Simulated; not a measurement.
# In4O8Cd2, a composed functional: a self-consistent calculation at fixed positions

Program: an electronic-structure code (development build), plane waves with its own PAW datasets. The cell is a slab in vacuum. It was generated, and needn't be a real material.

## Input

Lengths are in Å, energies in eV and positions fractional. Keys for the starting density, mixing and convergence are left out.

```yaml
crystal:
  lattice:
    - [6.269881, 0.0, 0.0]
    - [3.1986, -5.500972, 0.0]
    - [0.0, 0.0, 21.26880515]
  atoms:
    - { symbol: In, position: [0.914684, 0.930112, 0.59583145] }
    - { symbol: In, position: [0.716489, 0.730649, 0.47619949] }
    - { symbol: In, position: [0.392927, 0.910949, 0.5904395] }
    - { symbol: In, position: [0.895565, 0.410162, 0.60035367] }
    - { symbol: O, position: [0.943836, 0.868151, 0.40423501] }
    - { symbol: O, position: [0.365659, 0.474109, 0.39964633] }
    - { symbol: O, position: [0.472312, 0.861615, 0.41213356] }
    - { symbol: O, position: [0.625057, 0.996279, 0.54137967] }
    - { symbol: O, position: [0.064276, 0.047582, 0.54733617] }
    - { symbol: O, position: [0.559149, 0.606436, 0.54592318] }
    - { symbol: O, position: [0.943662, 0.433374, 0.40538992] }
    - { symbol: O, position: [0.029745, 0.580119, 0.54279266] }
    - { symbol: Cd, position: [0.066313, 0.080737, 0.4438807] }
    - { symbol: Cd, position: [0.397774, 0.439535, 0.50688333] }
kpoints:
  mp_grid: { grid: [4, 3, 1], shift: [0.5, 0.5, 0.0] }
magnetization:
  spin_polarized: false
scf:
  occupations: { method: methfessel_paxton, width: 0.1029 }
  lower_state_search: "off"
hamiltonian:
  pseudopotentials: { kind: paw }
  xc: { exchange: { rpbe: 0.45, b88: 0.55 }, correlation: lyp }
efield:
  axis: 3
  dipole_correction: true
  amplitude: -0.083
basis:
  ecutwfc: 420
```

## Result

- Free energy: -43504.5433 eV per cell, -3107.4674 eV per atom (its zero depends on the PAW datasets)
- Energy extrapolated to zero smearing: -43504.5442 eV per cell
- Valence electrons: 140
- k-points at the start of the run: 6
- Spin: not polarised

Electrons near each atom are the smooth valence density's integral over a sphere (radii in Å: In 1.40, O 0.95, Cd 1.40). The spheres may overlap, only waves up to 11 Å⁻¹ are summed, and the values aren't ionic charges.

| Atom | Electrons |
|---|---|
| In 1 | 12.12 |
| In 2 | 11.93 |
| In 3 | 11.96 |
| In 4 | 11.57 |
| O 5 | 5.32 |
| O 6 | 5.16 |
| O 7 | 5.48 |
| O 8 | 5.78 |
| O 9 | 5.89 |
| O 10 | 5.86 |
| O 11 | 5.34 |
| O 12 | 5.70 |
| Cd 13 | 18.84 |
| Cd 14 | 18.85 |

Long-wave Fourier components of the smooth valence density, as its integral over the cell times exp(-iG·r), in electrons:

| h k l | d, Å | Re | Im |
|---|---|---|---|
| 0 0 1 | 21.269 | -125 | 6.82 |
| 0 0 2 | 10.634 | 87.1 | -10.4 |
| 0 0 3 | 7.090 | -39.8 | 9.60 |
| 0 1 0 | 5.501 | 5.88 | 10.0 |
| 1 1 0 | 5.474 | 5.15 | -13.6 |
| 1 0 0 | 5.420 | 11.7 | -0.23 |
| 0 1 1 | 5.326 | -5.95 | -6.98 |
| 0 1 -1 | 5.326 | -2.44 | -10.5 |
| 0 0 4 | 5.317 | -0.99 | -6.07 |
| 1 1 1 | 5.302 | -3.12 | 9.23 |
| 1 1 -1 | 5.302 | -6.85 | 12.7 |
| 1 0 1 | 5.252 | -13.6 | 0.58 |
| 1 0 -1 | 5.252 | -3.22 | 1.32 |
| 0 1 2 | 4.886 | 2.84 | 3.71 |

This state isn't known to be the ground state.
